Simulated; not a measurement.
# H2O4In2, PBE: a self-consistent calculation at fixed positions

Program: an electronic-structure code (development build), plane waves with its own PAW datasets. The cell matches entry 1527723 of the Crystallography Open Database, at 1.014 times its volume per atom.

## Input

Lengths are in Å, energies in eV and positions fractional. Keys for the starting density, mixing and convergence are left out.

```yaml
crystal:
  lattice:
    - [5.284293, 0.0, 0.0]
    - [0.0, 4.58106, 0.0]
    - [0.0, 0.0, 3.285102]
  atoms:
    - { symbol: H, position: [0.52, 0.213, 0.0] }
    - { symbol: H, position: [0.02, 0.787, 0.5] }
    - { symbol: O, position: [0.636, 0.018, 0.0] }
    - { symbol: O, position: [0.136, 0.982, 0.5] }
    - { symbol: O, position: [0.362, 0.478, 0.0] }
    - { symbol: O, position: [0.862, 0.522, 0.5] }
    - { symbol: In, position: [0.0, 0.26438, 0.0] }
    - { symbol: In, position: [0.5, 0.73562, 0.5] }
kpoints:
  mp_grid: { grid: [4, 4, 6], shift: [0.0, 0.0, 0.0] }
magnetization:
  spin_polarized: false
scf:
  occupations: { method: fermi_dirac }
  lower_state_search: "off"
hamiltonian:
  pseudopotentials: { kind: paw }
  xc: pbe
basis:
  ecutwfc: 420
```

## Result

- Free energy: -13498.1585 eV per cell, -1687.2698 eV per atom (its zero depends on the PAW datasets)
- Energy extrapolated to zero smearing: -13498.1585 eV per cell
- Valence electrons: 52
- k-points at the start of the run: 36
- Spin: not polarised

Electrons near each atom are the smooth valence density's integral over a sphere (radii in Å: H 0.66, O 0.95, In 1.40). The spheres may overlap, only waves up to 11 Å⁻¹ are summed, and the values aren't ionic charges.

| Atom | Electrons |
|---|---|
| H 1 | 0.86 |
| H 2 | 0.86 |
| O 3 | 5.81 |
| O 4 | 5.81 |
| O 5 | 5.72 |
| O 6 | 5.72 |
| In 7 | 11.62 |
| In 8 | 11.62 |

Long-wave Fourier components of the smooth valence density, as its integral over the cell times exp(-iG·r), in electrons:

| h k l | d, Å | Re | Im |
|---|---|---|---|
| 0 1 0 | 4.581 | -1.49 | 0.00 |
| 1 1 0 | 3.461 | -0.03 | -14.0 |
| 1 -1 0 | 3.461 | 0.03 | 14.0 |
| 1 0 1 | 2.790 | 1.96 | 0.00 |
| 1 0 -1 | 2.790 | 1.96 | 0.00 |
| 0 1 1 | 2.670 | 0.00 | -16.5 |
| 0 1 -1 | 2.670 | 0.00 | -16.5 |
| 2 0 0 | 2.642 | 11.8 | -0.23 |
| 1 1 1 | 2.383 | -1.36 | 11.3 |
| 1 1 -1 | 2.383 | -1.36 | 11.3 |
| 1 -1 1 | 2.383 | -1.36 | 11.3 |
| 1 -1 -1 | 2.383 | -1.36 | 11.3 |
| 0 2 0 | 2.291 | 1.88 | 0.00 |
| 2 1 0 | 2.289 | -0.69 | -14.2 |

This state isn't known to be the ground state.
